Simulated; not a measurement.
# Cu4O8Ga4, r2SCAN: a self-consistent calculation at fixed positions

Program: an electronic-structure code (development build), plane waves with its own PAW datasets. The cell is a slab in vacuum. It was generated, and needn't be a real material.

## Input

Lengths are in Å, energies in eV and positions fractional. Keys for the starting density, mixing and convergence are left out.

```yaml
crystal:
  lattice:
    - [2.925043, 0.0, 0.0]
    - [1.844679, 11.00266, 0.0]
    - [0.0, 0.0, 21.68454531]
  atoms:
    - { symbol: Cu, position: [0.500273, 0.256041, 0.4254328] }
    - { symbol: Cu, position: [0.910524, 0.320694, 0.52663395] }
    - { symbol: Cu, position: [0.747512, 0.750322, 0.40388337] }
    - { symbol: Cu, position: [0.185917, 0.806896, 0.5202481] }
    - { symbol: O, position: [0.501777, 0.104242, 0.43853506] }
    - { symbol: O, position: [0.000682, 0.161605, 0.54691456] }
    - { symbol: O, position: [0.803099, 0.589509, 0.41902094] }
    - { symbol: O, position: [0.254811, 0.661552, 0.53256265] }
    - { symbol: O, position: [0.3181, 0.432356, 0.39198424] }
    - { symbol: O, position: [0.823971, 0.455051, 0.5147574] }
    - { symbol: O, position: [0.026866, 0.965013, 0.50227998] }
    - { symbol: O, position: [0.542536, 0.02413, 0.60801576] }
    - { symbol: Ga, position: [0.125611, 0.016215, 0.40476074] }
    - { symbol: Ga, position: [0.592451, 0.0701, 0.52610973] }
    - { symbol: Ga, position: [0.30109, 0.532416, 0.47089342] }
    - { symbol: Ga, position: [0.789964, 0.589088, 0.58264207] }
kpoints:
  mp_grid: { grid: [6, 2, 1], shift: [0.5, 0.0, 0.0] }
magnetization:
  spin_polarized: false
scf:
  occupations: { method: cold, width: 0.0246 }
  lower_state_search: "off"
hamiltonian:
  pseudopotentials: { kind: paw }
  xc: r2scan
efield:
  axis: 3
  dipole_correction: true
  amplitude: -0.039
basis:
  ecutwfc: 500
```

## Result

- Free energy: -46218.4354 eV per cell, -2888.6522 eV per atom (its zero depends on the PAW datasets)
- Energy extrapolated to zero smearing: -46218.4350 eV per cell
- Valence electrons: 176
- k-points at the start of the run: 6
- Spin: not polarised

Electrons near each atom are the smooth valence density's integral over a sphere (radii in Å: Cu 1.40, O 0.95, Ga 1.40). The spheres may overlap, only waves up to 11 Å⁻¹ are summed, and the values aren't ionic charges.

| Atom | Electrons |
|---|---|
| Cu 1 | 19.02 |
| Cu 2 | 20.43 |
| Cu 3 | 18.48 |
| Cu 4 | 19.76 |
| O 5 | 5.96 |
| O 6 | 5.83 |
| O 7 | 5.70 |
| O 8 | 5.97 |
| O 9 | 5.40 |
| O 10 | 6.16 |
| O 11 | 5.92 |
| O 12 | 5.35 |
| Ga 13 | 12.49 |
| Ga 14 | 14.41 |
| Ga 15 | 13.22 |
| Ga 16 | 12.18 |

Long-wave Fourier components of the smooth valence density, as its integral over the cell times exp(-iG·r), in electrons:

| h k l | d, Å | Re | Im |
|---|---|---|---|
| 0 0 1 | 21.684 | -160 | -16.3 |
| 0 1 0 | 11.003 | -0.95 | -1.00 |
| 0 0 2 | 10.842 | 119 | 25.0 |
| 0 1 1 | 9.812 | 1.29 | 1.51 |
| 0 1 -1 | 9.812 | 1.45 | 2.60 |
| 0 1 2 | 7.723 | -1.44 | -3.50 |
| 0 1 -2 | 7.723 | -3.15 | -5.62 |
| 0 0 3 | 7.228 | -66.0 | -21.6 |
| 0 1 3 | 6.041 | 0.42 | 5.64 |
| 0 1 -3 | 6.041 | 5.43 | 8.12 |
| 0 2 0 | 5.501 | -7.18 | -11.8 |
| 0 0 4 | 5.421 | 18.2 | 6.43 |
| 0 2 1 | 5.332 | 10.1 | 17.6 |
| 0 2 -1 | 5.332 | 4.45 | 1.29 |

This state isn't known to be the ground state.
